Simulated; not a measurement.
# FeZn15Se16, PBE +U: a self-consistent calculation at fixed positions

Program: an electronic-structure code (development build), plane waves with its own PAW datasets. The cell is a crystal's, with a point defect. It was generated, and needn't be a real material.

## Input

Lengths are in Å, energies in eV and positions fractional. Keys for the starting density, mixing and convergence are left out.

```yaml
crystal:
  lattice:
    - [-5.71798008, 5.71798008, 5.71798008]
    - [5.71798008, -5.71798008, 5.71798008]
    - [5.71798008, 5.71798008, -5.71798008]
  atoms:
    - { symbol: Fe, position: [0.0, 0.0, 0.0], spin: 4.0 }
    - { symbol: Zn, position: [0.0, 0.25, 0.75] }
    - { symbol: Zn, position: [0.0, 0.5, 0.5] }
    - { symbol: Zn, position: [0.0, 0.75, 0.25] }
    - { symbol: Zn, position: [0.25, 0.0, 0.75] }
    - { symbol: Zn, position: [0.25, 0.25, 0.5] }
    - { symbol: Zn, position: [0.25, 0.5, 0.25] }
    - { symbol: Zn, position: [0.25, 0.75, 0.0] }
    - { symbol: Zn, position: [0.5, 0.0, 0.5] }
    - { symbol: Zn, position: [0.5, 0.25, 0.25] }
    - { symbol: Zn, position: [0.5, 0.5, 0.0] }
    - { symbol: Zn, position: [0.5, 0.75, 0.75] }
    - { symbol: Zn, position: [0.75, 0.0, 0.25] }
    - { symbol: Zn, position: [0.75, 0.25, 0.0] }
    - { symbol: Zn, position: [0.75, 0.5, 0.75] }
    - { symbol: Zn, position: [0.75, 0.75, 0.5] }
    - { symbol: Se, position: [0.25, 0.25, 0.25] }
    - { symbol: Se, position: [0.25, 0.5, 0.0] }
    - { symbol: Se, position: [0.25, 0.75, 0.75] }
    - { symbol: Se, position: [0.25, 0.0, 0.5] }
    - { symbol: Se, position: [0.5, 0.25, 0.0] }
    - { symbol: Se, position: [0.5, 0.5, 0.75] }
    - { symbol: Se, position: [0.5, 0.75, 0.5] }
    - { symbol: Se, position: [0.5, 0.0, 0.25] }
    - { symbol: Se, position: [0.75, 0.25, 0.75] }
    - { symbol: Se, position: [0.75, 0.5, 0.5] }
    - { symbol: Se, position: [0.75, 0.75, 0.25] }
    - { symbol: Se, position: [0.75, 0.0, 0.0] }
    - { symbol: Se, position: [0.0, 0.25, 0.5] }
    - { symbol: Se, position: [0.0, 0.5, 0.25] }
    - { symbol: Se, position: [0.0, 0.75, 0.0] }
    - { symbol: Se, position: [0.0, 0.0, 0.75] }
kpoints:
  mp_grid: { grid: [3, 3, 3], shift: [0.5, 0.5, 0.5] }
magnetization:
  spin_polarized: true
scf:
  occupations: { method: fermi_dirac, width: 0.08 }
hamiltonian:
  pseudopotentials: { kind: paw }
  xc: pbe
  hubbard:
    projectors: all-electron-ortho-atomic
    sites: [{ species: Fe, l: d, u_eff: 6.64 }]
basis:
  ecutwfc: 420
```

## Result

- Free energy: -141791.0530 eV per cell, -4430.9704 eV per atom (its zero depends on the PAW datasets)
- Energy extrapolated to zero smearing: -141791.0530 eV per cell
- Valence electrons: 452
- k-points at the start of the run: 14 (the crystal's symmetry wasn't imposed)
- Spin: collinear

Electrons near each atom are the smooth valence density's integral over a sphere (radii in Å: Fe 1.40, Zn 1.40, Se 1.40). The spheres may overlap, only waves up to 11 Å⁻¹ are summed, and the values aren't ionic charges. The spin moments are the program's own, from other spheres that don't overlap.

| Atom | Electrons | Spin moment, μB |
|---|---|---|
| Fe 1 | 15.17 | 3.57 |
| Zn 2 | 11.28 | 0.00 |
| Zn 3 | 11.29 | 0.00 |
| Zn 4 | 11.28 | 0.00 |
| Zn 5 | 11.28 | 0.00 |
| Zn 6 | 11.28 | 0.00 |
| Zn 7 | 11.28 | 0.00 |
| Zn 8 | 11.28 | 0.00 |
| Zn 9 | 11.29 | 0.00 |
| Zn 10 | 11.28 | 0.00 |
| Zn 11 | 11.29 | 0.00 |
| Zn 12 | 11.28 | 0.00 |
| Zn 13 | 11.28 | 0.00 |
| Zn 14 | 11.28 | 0.00 |
| Zn 15 | 11.28 | 0.00 |
| Zn 16 | 11.28 | 0.00 |
| Se 17 | 15.15 | 0.00 |
| Se 18 | 15.12 | 0.00 |
| Se 19 | 15.12 | 0.00 |
| Se 20 | 15.12 | 0.00 |
| Se 21 | 15.12 | 0.00 |
| Se 22 | 15.12 | 0.00 |
| Se 23 | 15.12 | 0.00 |
| Se 24 | 15.12 | 0.00 |
| Se 25 | 15.12 | 0.00 |
| Se 26 | 15.12 | 0.00 |
| Se 27 | 15.12 | 0.00 |
| Se 28 | 15.15 | 0.00 |
| Se 29 | 15.12 | 0.00 |
| Se 30 | 15.12 | 0.00 |
| Se 31 | 15.15 | 0.00 |
| Se 32 | 15.15 | 0.00 |

Eigenvalues of the Hubbard occupation matrices (spin up; spin down):

- Fe 1 3d: 0.99 0.99 1.00 1.00 1.00; 0.03 0.06 0.09 0.09 0.99

Long-wave Fourier components of the smooth valence density, as its integral over the cell times exp(-iG·r), in electrons:

| h k l | d, Å | Re | Im |
|---|---|---|---|
| 0 0 1 | 8.086 | 3.78 | 0.00 |
| 0 1 0 | 8.086 | 3.79 | 0.00 |
| 0 1 -1 | 8.086 | 3.79 | 0.00 |
| 1 0 0 | 8.086 | 3.79 | 0.00 |
| 1 0 -1 | 8.086 | 3.79 | 0.00 |
| 1 -1 0 | 8.086 | 3.78 | 0.00 |
| 1 1 -1 | 5.718 | 3.60 | 0.00 |
| 1 -1 1 | 5.718 | 3.58 | 0.00 |
| 1 -1 -1 | 5.718 | 3.58 | 0.00 |
| 0 1 1 | 4.669 | 3.42 | 0.02 |
| 0 1 -2 | 4.669 | 3.42 | 0.02 |
| 0 2 -1 | 4.669 | 3.45 | -0.02 |
| 1 0 1 | 4.669 | 3.42 | 0.02 |
| 1 0 -2 | 4.669 | 3.42 | 0.02 |

This state isn't known to be the ground state.
